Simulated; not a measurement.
# O6N3As4K, r2SCAN: a self-consistent calculation at fixed positions

Program: an electronic-structure code (development build), plane waves with its own PAW datasets. The cell is disordered. It was generated, and needn't be a real material.

## Input

Lengths are in Å, energies in eV and positions fractional. Keys for the starting density, mixing and convergence are left out.

```yaml
crystal:
  lattice:
    - [6.625444, 0.949286, 0.502863]
    - [0.650906, 6.268014, 0.846383]
    - [0.268061, 0.093842, 5.879273]
  atoms:
    - { symbol: O, position: [0.160943, 0.393131, 0.760805] }
    - { symbol: O, position: [0.334082, 0.190503, 0.18512] }
    - { symbol: O, position: [0.852959, 0.922247, 0.771458] }
    - { symbol: O, position: [0.846932, 0.727464, 0.4498] }
    - { symbol: O, position: [0.445051, 0.816481, 0.271065] }
    - { symbol: O, position: [0.887154, 0.691832, 0.098217] }
    - { symbol: "N", position: [0.554637, 0.001646, 0.972033] }
    - { symbol: As, position: [0.486596, 0.051408, 0.549227] }
    - { symbol: As, position: [0.643718, 0.64862, 0.820641] }
    - { symbol: As, position: [0.268265, 0.590295, 0.101853] }
    - { symbol: As, position: [0.213585, 0.765479, 0.628649] }
    - { symbol: "N", position: [0.512324, 0.483334, 0.427601] }
    - { symbol: "N", position: [0.58385, 0.300607, 0.768404] }
    - { symbol: K, position: [0.884288, 0.18264, 0.163395] }
kpoints:
  mp_grid: { grid: [3, 3, 3], shift: [0.0, 0.0, 0.0] }
magnetization:
  spin_polarized: false
scf:
  occupations: { method: cold, width: 0.0367 }
  lower_state_search: "off"
hamiltonian:
  pseudopotentials: { kind: paw }
  xc: r2scan
basis:
  ecutwfc: 500
```

## Result

- Free energy: -25530.4268 eV per cell, -1823.6019 eV per atom (its zero depends on the PAW datasets)
- Energy extrapolated to zero smearing: -25530.4274 eV per cell
- Valence electrons: 120
- k-points at the start of the run: 14
- Spin: not polarised

Electrons near each atom are the smooth valence density's integral over a sphere (radii in Å: O 0.95, N 1.02, As 1.40, K 1.40). The spheres may overlap, only waves up to 11 Å⁻¹ are summed, and the values aren't ionic charges.

| Atom | Electrons |
|---|---|
| O 1 | 5.27 |
| O 2 | 5.31 |
| O 3 | 5.30 |
| O 4 | 5.23 |
| O 5 | 5.33 |
| O 6 | 5.24 |
| N 7 | 4.18 |
| As 8 | 13.39 |
| As 9 | 13.44 |
| As 10 | 13.36 |
| As 11 | 13.40 |
| N 12 | 4.20 |
| N 13 | 4.23 |
| K 14 | 7.78 |

Long-wave Fourier components of the smooth valence density, as its integral over the cell times exp(-iG·r), in electrons:

| h k l | d, Å | Re | Im |
|---|---|---|---|
| 1 0 0 | 6.473 | -21.3 | -6.46 |
| 0 1 0 | 6.105 | -1.55 | 24.7 |
| 0 0 1 | 5.794 | 1.14 | 9.87 |
| 1 1 0 | 5.081 | -5.00 | 11.5 |
| 1 0 1 | 4.518 | 0.38 | 0.29 |
| 0 1 1 | 4.500 | -22.1 | -1.28 |
| 1 1 1 | 4.202 | 1.74 | -1.07 |
| 1 0 -1 | 4.141 | 14.9 | 8.16 |
| 1 -1 0 | 3.995 | -7.22 | 3.95 |
| 0 1 -1 | 3.958 | -5.44 | -2.56 |
| 1 1 -1 | 3.527 | 2.15 | 1.86 |
| 1 -1 -1 | 3.336 | 3.70 | 12.4 |
| 1 -1 1 | 3.244 | 15.8 | 19.6 |
| 2 0 0 | 3.237 | -6.16 | 5.26 |

This state isn't known to be the ground state.
